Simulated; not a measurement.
# F6Cs2Cu, a composed functional +U: a self-consistent calculation at fixed positions

Program: an electronic-structure code (development build), plane waves with its own PAW datasets. The cell is a slab in vacuum. It was generated, and needn't be a real material.

## Input

Lengths are in Å, energies in eV and positions fractional. Keys for the starting density, mixing and convergence are left out.

```yaml
crystal:
  lattice:
    - [6.260409, 0.0, 0.0]
    - [-3.465102, -5.262563, 0.0]
    - [0.0, 0.0, 21.00074815]
  atoms:
    - { symbol: F, position: [0.543006, 0.490986, 0.59215453] }
    - { symbol: F, position: [0.130736, 0.913028, 0.4503528] }
    - { symbol: F, position: [0.928409, 0.501032, 0.59245487] }
    - { symbol: F, position: [0.126031, 0.309347, 0.44963919] }
    - { symbol: F, position: [0.703621, 0.899774, 0.44944738] }
    - { symbol: F, position: [0.548852, 0.121586, 0.59525252] }
    - { symbol: Cs, position: [0.022442, 0.038318, 0.58194066] }
    - { symbol: Cs, position: [0.650393, 0.370745, 0.46073703] }
    - { symbol: Cu, position: [0.973303, 0.03277, 0.40474749] }
kpoints:
  mp_grid: { grid: [4, 4, 1], shift: [0.0, 0.0, 0.0] }
magnetization:
  spin_polarized: true
scf:
  occupations: { method: fermi_dirac }
hamiltonian:
  pseudopotentials: { kind: paw }
  xc: { exchange: r2scan, correlation: pbe }
  hubbard:
    projectors: all-electron-ortho-atomic
    sites: [{ species: Cu, l: d, u_eff: 2.65 }]
efield:
  axis: 3
  dipole_correction: true
basis:
  ecutwfc: 500
```

## Result

- Free energy: -22855.7329 eV per cell, -2539.5259 eV per atom (its zero depends on the PAW datasets)
- Energy extrapolated to zero smearing: -22855.7143 eV per cell
- Valence electrons: 79
- k-points at the start of the run: 10
- Spin: collinear
- Total spin moment of the cell: about 3.0 μB

Electrons near each atom are the smooth valence density's integral over a sphere (radii in Å: F 0.96, Cs 1.40, Cu 1.40). The spheres may overlap, only waves up to 11 Å⁻¹ are summed, and the values aren't ionic charges. The spin moments are the program's own, from other spheres that don't overlap.

| Atom | Electrons | Spin moment, μB |
|---|---|---|
| F 1 | 6.47 | 0.62 |
| F 2 | 6.76 | 0.03 |
| F 3 | 6.44 | 0.66 |
| F 4 | 6.77 | 0.13 |
| F 5 | 6.79 | 0.12 |
| F 6 | 6.45 | 0.65 |
| Cs 7 | 6.70 | 0.00 |
| Cs 8 | 6.71 | 0.00 |
| Cu 9 | 19.85 | 0.67 |

Eigenvalues of the Hubbard occupation matrices (spin up; spin down):

- Cu 9 3d: 0.99 0.99 0.99 0.99 0.99; 0.31 0.97 0.99 0.99 1.00

Long-wave Fourier components of the smooth valence density, as its integral over the cell times exp(-iG·r), in electrons:

| h k l | d, Å | Re | Im |
|---|---|---|---|
| 0 0 1 | 21.001 | -69.1 | -3.24 |
| 0 0 2 | 10.500 | 43.0 | 7.17 |
| 0 0 3 | 7.000 | -9.86 | -11.8 |
| 1 -1 0 | 5.529 | 21.5 | -1.33 |
| 1 -1 1 | 5.347 | -10.6 | -9.48 |
| 1 -1 -1 | 5.347 | -26.5 | 11.8 |
| 0 1 0 | 5.263 | 18.5 | -12.9 |
| 0 0 4 | 5.250 | -19.5 | 16.5 |
| 1 0 0 | 5.229 | 19.7 | 10.1 |
| 0 1 1 | 5.105 | -15.0 | -1.56 |
| 0 1 -1 | 5.105 | -16.6 | 23.6 |
| 1 0 1 | 5.074 | -18.3 | -20.1 |
| 1 0 -1 | 5.074 | -15.3 | 3.04 |
| 1 -1 2 | 4.892 | -2.43 | 16.9 |

This state isn't known to be the ground state.
